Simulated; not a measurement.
# Cs2Au4F10, PBE: a self-consistent calculation at fixed positions

Program: an electronic-structure code (development build), plane waves with its own PAW datasets. The cell is a known structure type with other elements put in, at an estimated volume. It was generated, and needn't be a real material.

## Input

Lengths are in Å, energies in eV and positions fractional. Keys for the starting density, mixing and convergence are left out.

```yaml
crystal:
  lattice:
    - [-3.281983, 3.98168, 5.434311]
    - [6.563967, 0.0, 0.0]
    - [3.281983, 3.98168, -5.434311]
  atoms:
    - { symbol: Cs, position: [0.638, 0.388, 0.862] }
    - { symbol: Cs, position: [0.362, 0.612, 0.138] }
    - { symbol: Au, position: [0.0, 0.0, 0.0] }
    - { symbol: Au, position: [0.5, 0.0, 0.5] }
    - { symbol: Au, position: [0.0, 0.0, 0.5] }
    - { symbol: Au, position: [0.0, 0.5, 0.5] }
    - { symbol: F, position: [0.333, 0.083, 0.167] }
    - { symbol: F, position: [0.667, 0.917, 0.833] }
    - { symbol: F, position: [0.046, 0.369, 0.808] }
    - { symbol: F, position: [0.692, 0.869, 0.454] }
    - { symbol: F, position: [0.954, 0.131, 0.192] }
    - { symbol: F, position: [0.308, 0.631, 0.546] }
    - { symbol: F, position: [0.954, 0.631, 0.192] }
    - { symbol: F, position: [0.308, 0.131, 0.546] }
    - { symbol: F, position: [0.046, 0.869, 0.808] }
    - { symbol: F, position: [0.692, 0.369, 0.454] }
kpoints:
  mp_grid: { grid: [3, 3, 3], shift: [0.5, 0.0, 0.5] }
magnetization:
  spin_polarized: false
scf:
  occupations: { method: fermi_dirac }
  lower_state_search: "off"
hamiltonian:
  pseudopotentials: { kind: paw }
  xc: pbe
basis:
  ecutwfc: 420
```

## Result

- Free energy: -72015.1504 eV per cell, -4500.9469 eV per atom (its zero depends on the PAW datasets)
- Energy extrapolated to zero smearing: -72015.0843 eV per cell
- Valence electrons: 164
- k-points at the start of the run: 8
- Spin: not polarised

Electrons near each atom are the smooth valence density's integral over a sphere (radii in Å: Cs 1.40, Au 1.40, F 0.96). The spheres may overlap, only waves up to 11 Å⁻¹ are summed, and the values aren't ionic charges.

| Atom | Electrons |
|---|---|
| Cs 1 | 6.69 |
| Cs 2 | 6.69 |
| Au 3 | 17.79 |
| Au 4 | 17.79 |
| Au 5 | 18.06 |
| Au 6 | 18.06 |
| F 7 | 6.66 |
| F 8 | 6.66 |
| F 9 | 6.71 |
| F 10 | 6.71 |
| F 11 | 6.71 |
| F 12 | 6.71 |
| F 13 | 6.71 |
| F 14 | 6.71 |
| F 15 | 6.71 |
| F 16 | 6.71 |

Long-wave Fourier components of the smooth valence density, as its integral over the cell times exp(-iG·r), in electrons:

| h k l | d, Å | Re | Im |
|---|---|---|---|
| 0 0 1 | 6.424 | -34.1 | 0.00 |
| 1 0 0 | 6.424 | 34.1 | 0.00 |
| 0 1 0 | 5.619 | 34.3 | 0.00 |
| 1 -1 -1 | 5.619 | 34.3 | 0.00 |
| 1 0 -1 | 5.434 | 12.7 | 0.00 |
| 1 0 1 | 3.982 | 8.22 | 0.00 |
| 0 1 -1 | 3.705 | 1.99 | 0.00 |
| 1 1 0 | 3.705 | -1.99 | 0.00 |
| 1 -1 -2 | 3.705 | 1.99 | 0.00 |
| 2 -1 -1 | 3.705 | -1.99 | 0.00 |
| 1 0 -2 | 3.298 | 26.9 | 0.00 |
| 2 0 -1 | 3.298 | -26.9 | 0.00 |
| 1 -2 -1 | 3.282 | -26.6 | 0.00 |
| 0 1 2 | 3.249 | 20.3 | 0.00 |

This state isn't known to be the ground state.
